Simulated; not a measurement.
# N2Mg4F2, BLYP: a self-consistent calculation at fixed positions

Program: an electronic-structure code (development build), plane waves with its own PAW datasets. The cell matches entry 1528308 of the Crystallography Open Database, at 0.972 times its volume per atom.

## Input

Lengths are in Å, energies in eV and positions fractional. Keys for the starting density, mixing and convergence are left out.

```yaml
crystal:
  lattice:
    - [0.0, 4.146211, 0.0]
    - [4.146211, 0.0, 0.0]
    - [2.073106, 2.073106, -4.973275]
  atoms:
    - { symbol: "N", position: [0.5, 0.5, 0.0] }
    - { symbol: "N", position: [0.25, 0.75, 0.5] }
    - { symbol: Mg, position: [0.1595, 0.1595, 0.681] }
    - { symbol: Mg, position: [0.9095, 0.4095, 0.181] }
    - { symbol: Mg, position: [0.5905, 0.0905, 0.819] }
    - { symbol: Mg, position: [0.8405, 0.8405, 0.319] }
    - { symbol: F, position: [0.0, 0.0, 0.0] }
    - { symbol: F, position: [0.75, 0.25, 0.5] }
kpoints:
  mp_grid: { grid: [5, 5, 4], shift: [0.5, 0.5, 0.5] }
magnetization:
  spin_polarized: false
scf:
  occupations: { method: fermi_dirac }
  lower_state_search: "off"
hamiltonian:
  pseudopotentials: { kind: paw }
  xc: blyp
basis:
  ecutwfc: 420
```

## Result

- Free energy: -10092.8958 eV per cell, -1261.6120 eV per atom (its zero depends on the PAW datasets)
- Energy extrapolated to zero smearing: -10092.8915 eV per cell
- Valence electrons: 64
- k-points at the start of the run: 30
- Spin: not polarised

Electrons near each atom are the smooth valence density's integral over a sphere (radii in Å: N 1.02, Mg 1.40, F 0.96). The spheres may overlap, only waves up to 11 Å⁻¹ are summed, and the values aren't ionic charges.

| Atom | Electrons |
|---|---|
| N 1 | 4.70 |
| N 2 | 4.70 |
| Mg 3 | 10.74 |
| Mg 4 | 10.74 |
| Mg 5 | 10.74 |
| Mg 6 | 10.74 |
| F 7 | 7.02 |
| F 8 | 7.02 |

Long-wave Fourier components of the smooth valence density, as its integral over the cell times exp(-iG·r), in electrons:

| h k l | d, Å | Re | Im |
|---|---|---|---|
| 0 1 0 | 3.827 | 10.0 | -10.0 |
| 0 1 1 | 3.827 | 10.0 | 10.0 |
| 1 0 0 | 3.827 | 10.0 | 10.0 |
| 1 0 1 | 3.827 | 10.0 | -10.0 |
| 0 1 2 | 2.589 | -11.1 | 11.1 |
| 0 1 -1 | 2.589 | -11.1 | -11.1 |
| 1 0 2 | 2.589 | -11.1 | -11.1 |
| 1 0 -1 | 2.589 | -11.1 | 11.1 |
| 1 1 2 | 2.526 | 4.78 | 0.00 |
| 1 1 0 | 2.526 | 4.78 | 0.00 |
| 1 -1 1 | 2.526 | 4.78 | 0.00 |
| 1 -1 -1 | 2.526 | 4.78 | 0.00 |
| 0 0 2 | 2.487 | -1.36 | 0.00 |
| 0 2 1 | 2.073 | 36.3 | 0.00 |

This state isn't known to be the ground state.
